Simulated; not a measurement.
# Ni2OsB6N6, a composed functional: a self-consistent calculation at fixed positions

Program: an electronic-structure code (development build), plane waves with its own PAW datasets. The cell is a known structure type with other elements put in, at an estimated volume. It was generated, and needn't be a real material.

## Input

Lengths are in Å, energies in eV and positions fractional. Keys for the starting density, mixing and convergence are left out.

```yaml
crystal:
  lattice:
    - [0.0, 4.934346, 4.934346]
    - [4.934346, 0.0, 4.934346]
    - [4.934346, 4.934346, 0.0]
  atoms:
    - { symbol: Ni, position: [0.5, 0.5, 0.5] }
    - { symbol: Ni, position: [0.25, 0.25, 0.25] }
    - { symbol: Os, position: [0.0, 0.0, 0.0] }
    - { symbol: B, position: [0.81, 0.19, 0.19] }
    - { symbol: B, position: [0.81, 0.19, 0.81] }
    - { symbol: B, position: [0.19, 0.81, 0.81] }
    - { symbol: B, position: [0.19, 0.81, 0.19] }
    - { symbol: B, position: [0.81, 0.81, 0.19] }
    - { symbol: B, position: [0.19, 0.19, 0.81] }
    - { symbol: "N", position: [0.69, 0.31, 0.31] }
    - { symbol: "N", position: [0.69, 0.31, 0.69] }
    - { symbol: "N", position: [0.31, 0.69, 0.69] }
    - { symbol: "N", position: [0.31, 0.69, 0.31] }
    - { symbol: "N", position: [0.69, 0.69, 0.31] }
    - { symbol: "N", position: [0.31, 0.31, 0.69] }
kpoints:
  mp_grid: { grid: [3, 3, 3], shift: [0.0, 0.0, 0.0] }
magnetization:
  spin_polarized: false
scf:
  occupations: { method: fermi_dirac }
  lower_state_search: "off"
hamiltonian:
  pseudopotentials: { kind: paw }
  xc: { exchange: slater, correlation: vwn5 }
basis:
  ecutwfc: 420
```

## Result

- Free energy: -25784.9981 eV per cell, -1718.9999 eV per atom (its zero depends on the PAW datasets)
- Energy extrapolated to zero smearing: -25784.6051 eV per cell
- Valence electrons: 100
- k-points at the start of the run: 4
- Spin: not polarised

Electrons near each atom are the smooth valence density's integral over a sphere (radii in Å: Ni 1.38, Os 1.40, B 1.15, N 1.02). The spheres may overlap, only waves up to 11 Å⁻¹ are summed, and the values aren't ionic charges.

| Atom | Electrons |
|---|---|
| Ni 1 | 19.16 |
| Ni 2 | 16.57 |
| Os 3 | 16.65 |
| B 4 | 4.42 |
| B 5 | 4.42 |
| B 6 | 4.42 |
| B 7 | 4.42 |
| B 8 | 4.42 |
| B 9 | 4.42 |
| N 10 | 5.12 |
| N 11 | 5.12 |
| N 12 | 5.12 |
| N 13 | 5.12 |
| N 14 | 5.12 |
| N 15 | 5.12 |

Long-wave Fourier components of the smooth valence density, as its integral over the cell times exp(-iG·r), in electrons:

| h k l | d, Å | Re | Im |
|---|---|---|---|
| 0 0 1 | 5.698 | -7.52 | -16.1 |
| 0 1 0 | 5.698 | -7.52 | -16.1 |
| 1 0 0 | 5.698 | -7.52 | -16.1 |
| 1 1 1 | 5.698 | -7.52 | 16.1 |
| 0 1 1 | 4.934 | 29.4 | 0.00 |
| 1 0 1 | 4.934 | 29.4 | 0.00 |
| 1 1 0 | 4.934 | 29.4 | 0.00 |
| 0 1 -1 | 3.489 | 34.0 | 0.00 |
| 1 0 -1 | 3.489 | 34.0 | 0.00 |
| 1 1 2 | 3.489 | 34.0 | 0.00 |
| 1 2 1 | 3.489 | 34.0 | 0.00 |
| 1 -1 0 | 3.489 | 34.0 | 0.00 |
| 2 1 1 | 3.489 | 34.0 | 0.00 |
| 0 1 2 | 2.975 | -3.46 | 13.5 |

This state isn't known to be the ground state.
